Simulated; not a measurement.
# LaCsNb2O7, r2SCAN: a self-consistent calculation at fixed positions

Program: an electronic-structure code (development build), plane waves with its own PAW datasets. The cell is strained, with displaced atoms. It was generated, and needn't be a real material.

## Input

Lengths are in Å, energies in eV and positions fractional. Keys for the starting density, mixing and convergence are left out.

```yaml
crystal:
  lattice:
    - [4.013253, 0.000293, 0.011426]
    - [0.000293, 3.919607, 0.011065]
    - [0.032628, 0.031599, 11.59538]
  atoms:
    - { symbol: La, position: [0.989493, 0.005796, 0.002344] }
    - { symbol: Cs, position: [0.995833, 0.005167, 0.500427] }
    - { symbol: Nb, position: [0.490313, 0.503641, 0.198575] }
    - { symbol: Nb, position: [0.504224, 0.499699, 0.800308] }
    - { symbol: O, position: [0.001164, 0.496173, 0.163433] }
    - { symbol: O, position: [0.48879, 0.008299, 0.164059] }
    - { symbol: O, position: [0.999431, 0.492054, 0.834487] }
    - { symbol: O, position: [0.489025, 0.00445, 0.835685] }
    - { symbol: O, position: [0.498804, 0.494527, 0.357294] }
    - { symbol: O, position: [0.498449, 0.496878, 0.644003] }
    - { symbol: O, position: [0.513002, 0.491319, 0.993804] }
kpoints:
  mp_grid: { grid: [5, 5, 2], shift: [0.5, 0.5, 0.0] }
magnetization:
  spin_polarized: false
scf:
  occupations: { method: fermi_dirac, width: 0.0571 }
  lower_state_search: "off"
hamiltonian:
  pseudopotentials: { kind: paw }
  xc: r2scan
basis:
  ecutwfc: 500
```

## Result

- Free energy: -25073.4127 eV per cell, -2279.4012 eV per atom (its zero depends on the PAW datasets)
- Energy extrapolated to zero smearing: -25073.4127 eV per cell
- Valence electrons: 88
- k-points at the start of the run: 26
- Spin: not polarised

Electrons near each atom are the smooth valence density's integral over a sphere (radii in Å: La 1.40, Cs 1.40, Nb 1.40, O 0.95). The spheres may overlap, only waves up to 11 Å⁻¹ are summed, and the values aren't ionic charges.

| Atom | Electrons |
|---|---|
| La 1 | 8.02 |
| Cs 2 | 6.68 |
| Nb 3 | 11.86 |
| Nb 4 | 11.95 |
| O 5 | 5.77 |
| O 6 | 5.80 |
| O 7 | 5.76 |
| O 8 | 5.80 |
| O 9 | 5.66 |
| O 10 | 5.70 |
| O 11 | 5.69 |

Long-wave Fourier components of the smooth valence density, as the integral over the cell of the density times exp(-iG·r), in electrons:

| h k l | d, Å | Re | Im |
|---|---|---|---|
| 0 0 1 | 11.595 | 20.2 | 0.24 |
| 0 0 2 | 5.798 | -9.89 | 0.03 |
| 1 0 0 | 4.013 | -22.1 | -0.19 |
| 0 1 0 | 3.920 | -22.0 | -1.56 |
| 0 0 3 | 3.865 | -18.3 | -0.10 |
| 1 0 1 | 3.799 | -3.47 | -0.04 |
| 1 0 -1 | 3.786 | -2.00 | 0.57 |
| 0 1 1 | 3.719 | -2.54 | -0.86 |
| 0 1 -1 | 3.707 | -2.83 | -0.17 |
| 1 0 2 | 3.308 | 16.6 | 0.84 |
| 1 0 -2 | 3.291 | 17.5 | 1.85 |
| 0 1 2 | 3.256 | 17.0 | -0.63 |
| 0 1 -2 | 3.239 | 16.5 | 0.14 |
| 0 0 4 | 2.899 | -3.10 | 0.46 |

This state isn't known to be the ground state.
